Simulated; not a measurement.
# HgSe4Cd, r2SCAN: a self-consistent calculation at fixed positions

Program: an electronic-structure code (development build), plane waves with its own PAW datasets. The cell is a known structure type with other elements put in, then strained and with its atoms displaced. It was generated, and needn't be a real material.

## Input

Lengths are in Å, energies in eV and positions fractional. Keys for the starting density, mixing and convergence are left out.

```yaml
crystal:
  lattice:
    - [-0.018871, 0.130547, 4.446405]
    - [6.152064, -5.941315, 2.02513]
    - [6.015249, 5.785629, -2.075161]
  atoms:
    - { symbol: Hg, position: [0.002559, 0.006884, 0.00113] }
    - { symbol: Se, position: [0.415513, 0.015827, 0.275752] }
    - { symbol: Se, position: [0.564649, 0.285128, 0.989571] }
    - { symbol: Se, position: [0.164698, 0.986005, 0.723808] }
    - { symbol: Se, position: [0.869807, 0.71263, 0.019451] }
    - { symbol: Cd, position: [0.739677, 0.512182, 0.494749] }
kpoints:
  mp_grid: { grid: [4, 2, 2], shift: [0.5, 0.0, 0.0] }
magnetization:
  spin_polarized: false
scf:
  occupations: { method: fermi_dirac }
  lower_state_search: "off"
hamiltonian:
  pseudopotentials: { kind: paw }
  xc: r2scan
total_charge: 1
basis:
  ecutwfc: 500
```

## Result

- Free energy: -44001.3804 eV per cell, -7333.5634 eV per atom (its zero depends on the PAW datasets)
- Energy extrapolated to zero smearing: -44001.0936 eV per cell
- Valence electrons: 103
- k-points at the start of the run: 8
- Spin: not polarised

Electrons near each atom are the smooth valence density's integral over a sphere (radii in Å: Hg 1.40, Se 1.40, Cd 1.40). The spheres may overlap, only waves up to 11 Å⁻¹ are summed, and the values aren't ionic charges.

| Atom | Electrons |
|---|---|
| Hg 1 | 18.46 |
| Se 2 | 14.51 |
| Se 3 | 14.48 |
| Se 4 | 14.51 |
| Se 5 | 14.47 |
| Cd 6 | 18.39 |

Long-wave Fourier components of the smooth valence density, as its integral over the cell times exp(-iG·r), in electrons:

| h k l | d, Å | Re | Im |
|---|---|---|---|
| 0 1 0 | 8.595 | 23.2 | 0.41 |
| 0 0 1 | 8.378 | 25.0 | -1.60 |
| 0 1 1 | 6.082 | 24.1 | -1.51 |
| 0 1 -1 | 5.920 | 23.9 | -2.85 |
| 0 2 0 | 4.297 | 33.4 | -4.43 |
| 1 0 0 | 4.240 | 6.90 | 12.6 |
| 0 0 2 | 4.189 | 32.0 | -0.66 |
| 1 0 -1 | 4.181 | 8.25 | -14.4 |
| 1 1 0 | 4.162 | 7.37 | -15.8 |
| 1 1 -1 | 4.080 | 7.99 | 13.4 |
| 0 2 1 | 3.866 | -32.1 | 0.89 |
| 0 1 2 | 3.806 | -24.0 | -0.57 |
| 0 2 -1 | 3.782 | -20.7 | 0.79 |
| 0 1 -2 | 3.726 | -33.9 | 1.29 |

This state isn't known to be the ground state.
